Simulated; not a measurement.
# CoPd3B7Nd, PBE: a self-consistent calculation at fixed positions

Program: an electronic-structure code (development build), plane waves with its own PAW datasets. The cell is a stack of two films. It was generated, and needn't be a real material.

## Input

Lengths are in Å, energies in eV and positions fractional. Keys for the starting density, mixing and convergence are left out.

```yaml
crystal:
  lattice:
    - [4.088913, 0.027731, -0.026524]
    - [0.027731, 4.054463, -0.016922]
    - [-0.055981, -0.035715, 8.549665]
  atoms:
    - { symbol: Co, position: [0.76047, 0.203285, 0.31045] }
    - { symbol: Pd, position: [0.262682, 0.180086, 0.099243] }
    - { symbol: Pd, position: [0.276872, 0.711306, 0.305929] }
    - { symbol: Pd, position: [0.771411, 0.688403, 0.106528] }
    - { symbol: B, position: [0.273416, 0.691548, 0.08991] }
    - { symbol: Nd, position: [0.827519, 0.790589, 0.76873] }
    - { symbol: B, position: [0.358569, 0.314391, 0.877217] }
    - { symbol: B, position: [0.042125, 0.295828, 0.485751] }
    - { symbol: B, position: [0.333772, 0.292753, 0.664504] }
    - { symbol: B, position: [0.659091, 0.277894, 0.498511] }
    - { symbol: B, position: [0.342389, 0.0027, 0.501937] }
    - { symbol: B, position: [0.345303, 0.568758, 0.489265] }
kpoints:
  mp_grid: { grid: [5, 5, 2], shift: [0.5, 0.0, 0.5] }
magnetization:
  spin_polarized: false
scf:
  occupations: { method: fermi_dirac }
  lower_state_search: "off"
hamiltonian:
  pseudopotentials: { kind: paw }
  xc: pbe
basis:
  ecutwfc: 420
```

## Result

- Free energy: -34460.1311 eV per cell, -2871.6776 eV per atom (its zero depends on the PAW datasets)
- Energy extrapolated to zero smearing: -34459.7750 eV per cell
- Valence electrons: 106
- k-points at the start of the run: 25
- Spin: not polarised

Electrons near each atom are the smooth valence density's integral over a sphere (radii in Å: Co 1.39, Pd 1.40, B 1.15, Nd 1.40). The spheres may overlap, only waves up to 11 Å⁻¹ are summed, and the values aren't ionic charges.

| Atom | Electrons |
|---|---|
| Co 1 | 17.21 |
| Pd 2 | 17.85 |
| Pd 3 | 18.34 |
| Pd 4 | 17.70 |
| B 5 | 3.68 |
| Nd 6 | 11.45 |
| B 7 | 2.70 |
| B 8 | 3.66 |
| B 9 | 3.03 |
| B 10 | 3.96 |
| B 11 | 3.46 |
| B 12 | 4.18 |

Long-wave Fourier components of the smooth valence density, as its integral over the cell times exp(-iG·r), in electrons:

| h k l | d, Å | Re | Im |
|---|---|---|---|
| 0 0 1 | 8.549 | 8.61 | -36.7 |
| 0 0 2 | 4.274 | -14.3 | -7.04 |
| 1 0 0 | 4.088 | -0.35 | 1.02 |
| 0 1 0 | 4.054 | 0.94 | 3.84 |
| 1 0 -1 | 3.707 | 7.12 | -2.94 |
| 0 1 -1 | 3.675 | 4.34 | 4.41 |
| 1 0 1 | 3.670 | -2.85 | 3.09 |
| 0 1 1 | 3.651 | -3.48 | 5.93 |
| 1 0 -2 | 2.974 | 0.76 | -7.88 |
| 0 1 -2 | 2.954 | -3.57 | -8.35 |
| 1 0 2 | 2.936 | -6.02 | -8.82 |
| 0 1 2 | 2.929 | -0.40 | -7.04 |
| 1 1 0 | 2.898 | -2.06 | 2.22 |
| 1 -1 0 | 2.859 | 3.33 | -3.14 |

This state isn't known to be the ground state.
